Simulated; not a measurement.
# OsCd, r2SCAN: a self-consistent calculation at fixed positions

Program: an electronic-structure code (development build), plane waves with its own PAW datasets. The cell is a known structure type with other elements put in, at an estimated volume. It was generated, and needn't be a real material.

## Input

Lengths are in Å, energies in eV and positions fractional. Keys for the starting density, mixing and convergence are left out.

```yaml
crystal:
  lattice:
    - [3.20762916, 0.0, 0.0]
    - [0.0, 3.20762916, 0.0]
    - [0.0, 0.0, 3.23201803]
  atoms:
    - { symbol: Os, position: [0.0, 0.0, 0.0] }
    - { symbol: Cd, position: [0.5, 0.5, 0.5] }
kpoints:
  mp_grid: { grid: [6, 6, 6], shift: [0.5, 0.5, 0.5] }
magnetization:
  spin_polarized: false
scf:
  occupations: { method: cold, width: 0.0536 }
  lower_state_search: "off"
hamiltonian:
  pseudopotentials: { kind: paw }
  xc: r2scan
basis:
  ecutwfc: 500
```

## Result

- Free energy: -19663.6834 eV per cell, -9831.8417 eV per atom (its zero depends on the PAW datasets)
- Energy extrapolated to zero smearing: -19663.6836 eV per cell
- Valence electrons: 36
- k-points at the start of the run: 18
- Spin: not polarised

Electrons near each atom are the smooth valence density's integral over a sphere (radii in Å: Os 1.40, Cd 1.40). The spheres may overlap, only waves up to 11 Å⁻¹ are summed, and the values aren't ionic charges.

| Atom | Electrons |
|---|---|
| Os 1 | 14.67 |
| Cd 2 | 19.10 |

Long-wave Fourier components of the smooth valence density, as its integral over the cell times exp(-iG·r), in electrons:

| h k l | d, Å | Re | Im |
|---|---|---|---|
| 0 0 1 | 3.232 | -4.35 | 0.00 |
| 0 1 0 | 3.208 | -4.36 | 0.00 |
| 1 0 0 | 3.208 | -4.36 | 0.00 |
| 0 1 1 | 2.277 | 17.0 | 0.00 |
| 0 1 -1 | 2.277 | 17.0 | 0.00 |
| 1 0 1 | 2.277 | 17.0 | 0.00 |
| 1 0 -1 | 2.277 | 17.0 | 0.00 |
| 1 1 0 | 2.268 | 16.9 | 0.00 |
| 1 -1 0 | 2.268 | 16.9 | 0.00 |
| 1 1 1 | 1.857 | -3.95 | 0.00 |
| 1 1 -1 | 1.857 | -3.95 | 0.00 |
| 1 -1 1 | 1.857 | -3.95 | 0.00 |
| 1 -1 -1 | 1.857 | -3.95 | 0.00 |
| 0 0 2 | 1.616 | 9.94 | 0.00 |

This state isn't known to be the ground state.
